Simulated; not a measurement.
# Be2C, PBEsol: a self-consistent calculation at fixed positions

Program: an electronic-structure code (development build), plane waves with its own PAW datasets. The cell matches entry 9009053 of the Crystallography Open Database, at 1.013 times its volume per atom.

## Input

Lengths are in Å, energies in eV and positions fractional. Keys for the starting density, mixing and convergence are left out.

```yaml
crystal:
  lattice:
    - [0.0, 2.174657, 2.174657]
    - [2.174657, 0.0, 2.174657]
    - [2.174657, 2.174657, 0.0]
  atoms:
    - { symbol: Be, position: [0.25, 0.25, 0.25] }
    - { symbol: Be, position: [0.75, 0.75, 0.75] }
    - { symbol: C, position: [0.0, 0.0, 0.0] }
kpoints:
  mp_grid: { grid: [7, 7, 7], shift: [0.0, 0.0, 0.0] }
magnetization:
  spin_polarized: false
scf:
  occupations: { method: gaussian, width: 0.2822 }
  lower_state_search: "off"
hamiltonian:
  pseudopotentials: { kind: paw }
  xc: pbesol
basis:
  ecutwfc: 420
```

## Result

- Free energy: -428.1580 eV per cell, -142.7193 eV per atom (its zero depends on the PAW datasets)
- Energy extrapolated to zero smearing: -428.1580 eV per cell
- Valence electrons: 8
- k-points at the start of the run: 20
- Spin: not polarised

Electrons near each atom are the smooth valence density's integral over a sphere (radii in Å: Be 1.31, C 1.06). The spheres may overlap, only waves up to 11 Å⁻¹ are summed, and the values aren't ionic charges.

| Atom | Electrons |
|---|---|
| Be 1 | 3.10 |
| Be 2 | 3.10 |
| C 3 | 4.13 |

Long-wave Fourier components of the smooth valence density, as its integral over the cell times exp(-iG·r), in electrons:

| h k l | d, Å | Re | Im |
|---|---|---|---|
| 0 1 0 | 2.511 | 2.00 | 0.00 |
| 1 0 0 | 2.511 | 2.00 | 0.00 |
| 1 1 1 | 2.511 | 2.00 | 0.00 |
| 0 0 1 | 2.511 | 2.00 | 0.00 |
| 0 1 1 | 2.175 | 1.16 | 0.00 |
| 1 0 1 | 2.175 | 1.16 | 0.00 |
| 1 1 0 | 2.175 | 1.16 | 0.00 |
| 0 1 -1 | 1.538 | 0.37 | 0.00 |
| 1 0 -1 | 1.538 | 0.37 | 0.00 |
| 1 1 2 | 1.538 | 0.37 | 0.00 |
| 1 2 1 | 1.538 | 0.37 | 0.00 |
| 1 -1 0 | 1.538 | 0.37 | 0.00 |
| 2 1 1 | 1.538 | 0.37 | 0.00 |
| 0 2 1 | 1.311 | 0.16 | 0.00 |

This state isn't known to be the ground state.
